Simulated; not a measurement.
# Si4Cu4Tb3, PBE: a self-consistent calculation at fixed positions

Program: an electronic-structure code (development build), plane waves with its own PAW datasets. The cell matches entry 1532699 of the Crystallography Open Database, at 1.002 times its volume per atom.

## Input

Lengths are in Å, energies in eV and positions fractional. Keys for the starting density, mixing and convergence are left out.

```yaml
crystal:
  lattice:
    - [0.0, 0.0, 4.124371]
    - [0.0, -6.529337, 0.0]
    - [6.845596, 3.264669, -2.062186]
  atoms:
    - { symbol: Si, position: [0.215, 0.715, 0.43] }
    - { symbol: Si, position: [0.785, 0.285, 0.57] }
    - { symbol: Cu, position: [0.331, 0.147, 0.662] }
    - { symbol: Cu, position: [0.669, 0.853, 0.338] }
    - { symbol: Cu, position: [0.331, 0.515, 0.662] }
    - { symbol: Cu, position: [0.669, 0.485, 0.338] }
    - { symbol: Si, position: [0.5, 0.838, 0.0] }
    - { symbol: Si, position: [0.5, 0.162, 1.0] }
    - { symbol: Tb, position: [0.123, 0.123, 0.246] }
    - { symbol: Tb, position: [0.877, 0.877, 0.754] }
    - { symbol: Tb, position: [0.0, 0.5, 0.0] }
kpoints:
  mp_grid: { grid: [5, 3, 3], shift: [0.5, 0.0, 0.0] }
magnetization:
  spin_polarized: false
scf:
  occupations: { method: fermi_dirac }
  lower_state_search: "off"
hamiltonian:
  pseudopotentials: { kind: paw }
  xc: pbe
basis:
  ecutwfc: 420
```

## Result

- Free energy: -58865.5658 eV per cell, -5351.4151 eV per atom (its zero depends on the PAW datasets)
- Energy extrapolated to zero smearing: -58864.3450 eV per cell
- Valence electrons: 149
- k-points at the start of the run: 16
- Spin: not polarised

Electrons near each atom are the smooth valence density's integral over a sphere (radii in Å: Si 1.40, Cu 1.40, Tb 1.40). The spheres may overlap, only waves up to 11 Å⁻¹ are summed, and the values aren't ionic charges.

| Atom | Electrons |
|---|---|
| Si 1 | 3.48 |
| Si 2 | 3.48 |
| Cu 3 | 18.72 |
| Cu 4 | 18.72 |
| Cu 5 | 18.72 |
| Cu 6 | 18.72 |
| Si 7 | 3.79 |
| Si 8 | 3.79 |
| Tb 9 | 17.04 |
| Tb 10 | 17.04 |
| Tb 11 | 16.85 |

Long-wave Fourier components of the smooth valence density, as its integral over the cell times exp(-iG·r), in electrons:

| h k l | d, Å | Re | Im |
|---|---|---|---|
| 0 0 1 | 6.846 | -19.2 | 0.00 |
| 0 1 0 | 5.894 | -4.86 | 0.00 |
| 0 1 -1 | 5.894 | -4.86 | 0.00 |
| 1 0 -1 | 3.949 | -0.71 | 0.00 |
| 1 0 0 | 3.949 | -0.71 | 0.00 |
| 0 1 -2 | 3.741 | -2.12 | 0.00 |
| 0 1 1 | 3.741 | -2.12 | 0.00 |
| 1 1 -1 | 3.487 | 33.0 | 0.00 |
| 1 -1 0 | 3.487 | 33.0 | 0.00 |
| 0 0 2 | 3.423 | -35.4 | 0.00 |
| 0 2 -1 | 3.265 | -2.10 | 0.00 |
| 1 1 -2 | 3.107 | -23.0 | 0.00 |
| 1 1 0 | 3.107 | -23.0 | 0.00 |
| 1 -1 1 | 3.107 | -23.0 | 0.00 |

This state isn't known to be the ground state.
